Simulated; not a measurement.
# Sc2Ga2Ni4, r2SCAN: a self-consistent calculation at fixed positions

Program: an electronic-structure code (development build), plane waves with its own PAW datasets. The cell is a slab in vacuum. It was generated, and needn't be a real material.

## Input

Lengths are in Å, energies in eV and positions fractional. Keys for the starting density, mixing and convergence are left out.

```yaml
crystal:
  lattice:
    - [4.240363, 0.0, 0.0]
    - [2.087186, -3.620923, 0.0]
    - [0.0, 0.0, 23.27844453]
  atoms:
    - { symbol: Sc, position: [0.621108, 0.678714, 0.39943247], spin: 0.0 }
    - { symbol: Sc, position: [0.051638, 0.898908, 0.5490834], spin: 0.0 }
    - { symbol: Ga, position: [0.241465, 0.335136, 0.47633651], spin: 0.0 }
    - { symbol: Ga, position: [0.60185, 0.646309, 0.63485533], spin: 0.0 }
    - { symbol: Ni, position: [0.332949, 0.301679, 0.36514467], spin: 2.0 }
    - { symbol: Ni, position: [0.621134, 0.678295, 0.51301338], spin: 2.0 }
    - { symbol: Ni, position: [0.891357, 0.02299, 0.4394582], spin: 2.0 }
    - { symbol: Ni, position: [0.307412, 0.284451, 0.59811187], spin: 2.0 }
kpoints:
  mp_grid: { grid: [5, 5, 1], shift: [0.5, 0.0, 0.0] }
magnetization:
  spin_polarized: true
scf:
  occupations: { method: gaussian, width: 0.0814 }
hamiltonian:
  pseudopotentials: { kind: paw }
  xc: r2scan
efield:
  axis: 3
  dipole_correction: true
basis:
  ecutwfc: 500
```

## Result

- Free energy: -35241.8377 eV per cell, -4405.2297 eV per atom (its zero depends on the PAW datasets)
- Energy extrapolated to zero smearing: -35241.8290 eV per cell
- Valence electrons: 120
- k-points at the start of the run: 13
- Spin: collinear, with every site's spin moment under 0.01 μB

Electrons near each atom are the smooth valence density's integral over a sphere (radii in Å: Sc 1.40, Ga 1.40, Ni 1.38). The spheres may overlap, only waves up to 11 Å⁻¹ are summed, and the values aren't ionic charges.

| Atom | Electrons |
|---|---|
| Sc 1 | 9.77 |
| Sc 2 | 9.86 |
| Ga 3 | 12.38 |
| Ga 4 | 11.84 |
| Ni 5 | 17.50 |
| Ni 6 | 17.85 |
| Ni 7 | 17.81 |
| Ni 8 | 17.59 |

Long-wave Fourier components of the smooth valence density, as the integral over the cell of the density times exp(-iG·r), in electrons:

| h k l | d, Å | Re | Im |
|---|---|---|---|
| 0 0 1 | 23.278 | -101 | -3.61 |
| 0 0 2 | 11.639 | 56.1 | 5.26 |
| 0 0 3 | 7.760 | -8.72 | -4.54 |
| 0 0 4 | 5.820 | -18.6 | 2.86 |
| 0 0 5 | 4.656 | 18.9 | -2.28 |
| 0 0 6 | 3.880 | -2.03 | 3.76 |
| 1 0 0 | 3.674 | -17.6 | -8.53 |
| 1 1 0 | 3.645 | -18.0 | 2.74 |
| 1 0 1 | 3.629 | 10.4 | 1.57 |
| 1 0 -1 | 3.629 | 12.7 | 8.58 |
| 0 1 0 | 3.621 | -7.92 | -7.11 |
| 1 1 1 | 3.601 | 24.1 | -1.68 |
| 1 1 -1 | 3.601 | 2.23 | -1.35 |
| 0 1 1 | 3.578 | -4.18 | -0.81 |

This state isn't known to be the ground state.
